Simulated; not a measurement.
# Se16In8Zn4S, PBE: a self-consistent calculation at fixed positions

Program: an electronic-structure code (development build), plane waves with its own PAW datasets. The cell is a crystal's, with a point defect. It was generated, and needn't be a real material.

## Input

Lengths are in Å, energies in eV and positions fractional. Keys for the starting density, mixing and convergence are left out.

```yaml
crystal:
  lattice:
    - [-2.877159, 8.570885, 5.709575]
    - [8.773356, -2.95489, 5.927446]
    - [2.870956, 2.948687, -5.85029]
  atoms:
    - { symbol: Se, position: [0.170036, 0.195331, 0.121552] }
    - { symbol: Se, position: [0.18087, 0.704438, 0.606236] }
    - { symbol: Se, position: [0.671915, 0.192501, 0.604739] }
    - { symbol: Se, position: [0.674481, 0.700167, 0.097891] }
    - { symbol: Se, position: [0.319833, 0.036882, 0.64227] }
    - { symbol: Se, position: [0.316052, 0.558157, 0.1356] }
    - { symbol: Se, position: [0.807862, 0.039144, 0.121392] }
    - { symbol: Se, position: [0.806035, 0.548121, 0.614367] }
    - { symbol: Se, position: [0.449899, 0.441507, 0.642191] }
    - { symbol: Se, position: [0.449013, 0.959372, 0.125815] }
    - { symbol: Se, position: [0.974829, 0.433168, 0.123724] }
    - { symbol: Se, position: [0.953846, 0.949264, 0.616689] }
    - { symbol: Se, position: [0.093048, 0.337592, 0.647402] }
    - { symbol: Se, position: [0.071319, 0.839778, 0.155031] }
    - { symbol: Se, position: [0.580159, 0.324511, 0.135247] }
    - { symbol: Se, position: [0.548384, 0.822725, 0.660656] }
    - { symbol: In, position: [0.364162, 0.143827, 0.000727] }
    - { symbol: In, position: [0.396496, 0.621863, 0.506381] }
    - { symbol: In, position: [0.849362, 0.132905, 0.469728] }
    - { symbol: In, position: [0.885334, 0.623474, 0.015038] }
    - { symbol: Zn, position: [0.997613, 0.997541, 0.020247] }
    - { symbol: Zn, position: [0.005028, 0.504679, 0.490768] }
    - { symbol: Zn, position: [0.503092, 0.012003, 0.499198] }
    - { symbol: Zn, position: [0.503513, 0.505906, 0.996655] }
    - { symbol: In, position: [0.250527, 0.238044, 0.50366] }
    - { symbol: In, position: [0.247151, 0.74738, 0.001685] }
    - { symbol: In, position: [0.735969, 0.252372, 0.996762] }
    - { symbol: In, position: [0.761059, 0.750532, 0.47471] }
    - { symbol: S, position: [0.543705, 0.497896, 0.385778] }
kpoints:
  mp_grid: { grid: [2, 2, 3], shift: [0.5, 0.0, 0.0] }
magnetization:
  spin_polarized: false
scf:
  occupations: { method: fermi_dirac }
  lower_state_search: "off"
hamiltonian:
  pseudopotentials: { kind: paw }
  xc: pbe
basis:
  ecutwfc: 420
```

## Result

- Free energy: -146475.5995 eV per cell, -5050.8827 eV per atom (its zero depends on the PAW datasets)
- Energy extrapolated to zero smearing: -146475.5105 eV per cell
- Valence electrons: 414
- k-points at the start of the run: 6
- Spin: not polarised

Electrons near each atom are the smooth valence density's integral over a sphere (radii in Å: Se 1.40, In 1.40, Zn 1.40, S 1.32). The spheres may overlap, only waves up to 11 Å⁻¹ are summed, and the values aren't ionic charges.

| Atom | Electrons |
|---|---|
| Se 1 | 15.07 |
| Se 2 | 14.96 |
| Se 3 | 15.16 |
| Se 4 | 15.03 |
| Se 5 | 15.06 |
| Se 6 | 15.07 |
| Se 7 | 15.12 |
| Se 8 | 14.99 |
| Se 9 | 15.15 |
| Se 10 | 15.01 |
| Se 11 | 14.96 |
| Se 12 | 14.94 |
| Se 13 | 15.03 |
| Se 14 | 15.07 |
| Se 15 | 15.29 |
| Se 16 | 15.03 |
| In 17 | 11.59 |
| In 18 | 11.77 |
| In 19 | 11.56 |
| In 20 | 11.41 |
| Zn 21 | 11.36 |
| Zn 22 | 11.22 |
| Zn 23 | 11.33 |
| Zn 24 | 11.35 |
| In 25 | 11.52 |
| In 26 | 11.42 |
| In 27 | 11.57 |
| In 28 | 11.40 |
| S 29 | 5.41 |

Long-wave Fourier components of the smooth valence density, as the integral over the cell of the density times exp(-iG·r), in electrons:

| h k l | d, Å | Re | Im |
|---|---|---|---|
| 0 1 0 | 10.474 | -3.24 | -1.27 |
| 1 0 0 | 10.229 | -9.90 | -2.25 |
| 1 -1 0 | 8.191 | 4.23 | -2.45 |
| 0 0 1 | 6.725 | -2.23 | -8.42 |
| 1 1 0 | 6.675 | 5.98 | 1.90 |
| 0 1 -1 | 6.519 | 4.61 | -0.71 |
| 1 0 -1 | 6.428 | -3.02 | 7.32 |
| 1 1 -1 | 5.833 | 19.4 | 3.92 |
| 0 2 0 | 5.237 | 17.7 | -27.1 |
| 1 -1 1 | 5.214 | 10.7 | -30.2 |
| 1 -1 -1 | 5.182 | 5.54 | -18.1 |
| 2 0 0 | 5.115 | 12.1 | 15.1 |
| 1 -2 0 | 5.098 | -5.15 | -7.40 |
| 0 1 1 | 5.069 | 2.86 | -2.20 |

This state isn't known to be the ground state.
